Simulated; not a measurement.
# Ni2V2N4, PBE: a self-consistent calculation at fixed positions

Program: an electronic-structure code (development build), plane waves with its own PAW datasets. The cell is a known structure type with other elements put in, at an estimated volume. It was generated, and needn't be a real material.

## Input

Lengths are in Å, energies in eV and positions fractional. Keys for the starting density, mixing and convergence are left out.

```yaml
crystal:
  lattice:
    - [2.770059, 0.0, 0.0]
    - [-1.385025, 2.398945, 0.0]
    - [0.0, 0.0, 10.040134]
  atoms:
    - { symbol: Ni, position: [0.0, 0.0, 0.0] }
    - { symbol: Ni, position: [0.0, 0.0, 0.5] }
    - { symbol: V, position: [0.33333, 0.66667, 0.75] }
    - { symbol: V, position: [0.66666, 0.33333, 0.25] }
    - { symbol: "N", position: [0.33333, 0.66667, 0.1384] }
    - { symbol: "N", position: [0.66666, 0.33333, 0.6384] }
    - { symbol: "N", position: [0.33333, 0.66667, 0.3616] }
    - { symbol: "N", position: [0.66667, 0.33334, 0.8616] }
kpoints:
  mp_grid: { grid: [7, 7, 2], shift: [0.0, 0.0, 0.5] }
magnetization:
  spin_polarized: false
scf:
  occupations: { method: fermi_dirac }
  lower_state_search: "off"
hamiltonian:
  pseudopotentials: { kind: paw }
  xc: pbe
basis:
  ecutwfc: 420
```

## Result

- Free energy: -19041.0788 eV per cell, -2380.1349 eV per atom (its zero depends on the PAW datasets)
- Energy extrapolated to zero smearing: -19040.9494 eV per cell
- Valence electrons: 82
- k-points at the start of the run: 8
- Spin: not polarised

Electrons near each atom are the smooth valence density's integral over a sphere (radii in Å: Ni 1.38, V 1.40, N 1.02). The spheres may overlap, only waves up to 11 Å⁻¹ are summed, and the values aren't ionic charges.

| Atom | Electrons |
|---|---|
| Ni 1 | 17.93 |
| Ni 2 | 17.93 |
| V 3 | 13.81 |
| V 4 | 13.81 |
| N 5 | 5.05 |
| N 6 | 5.05 |
| N 7 | 5.05 |
| N 8 | 5.05 |

Long-wave Fourier components of the smooth valence density, as its integral over the cell times exp(-iG·r), in electrons:

| h k l | d, Å | Re | Im |
|---|---|---|---|
| 0 0 2 | 5.020 | 7.47 | 0.00 |
| 0 0 4 | 2.510 | 28.3 | 0.00 |
| 0 1 0 | 2.399 | 11.6 | 0.00 |
| 1 0 0 | 2.399 | 11.6 | 0.00 |
| 1 -1 0 | 2.399 | 11.6 | 0.00 |
| 0 1 1 | 2.333 | -4.70 | 0.00 |
| 0 1 -1 | 2.333 | 4.70 | 0.00 |
| 1 0 1 | 2.333 | 4.70 | 0.00 |
| 1 0 -1 | 2.333 | -4.70 | 0.00 |
| 1 -1 1 | 2.333 | -4.70 | 0.00 |
| 1 -1 -1 | 2.333 | 4.70 | 0.00 |
| 0 1 2 | 2.164 | 29.4 | 0.00 |
| 0 1 -2 | 2.164 | 29.4 | 0.00 |
| 1 0 2 | 2.164 | 29.4 | 0.00 |

This state isn't known to be the ground state.
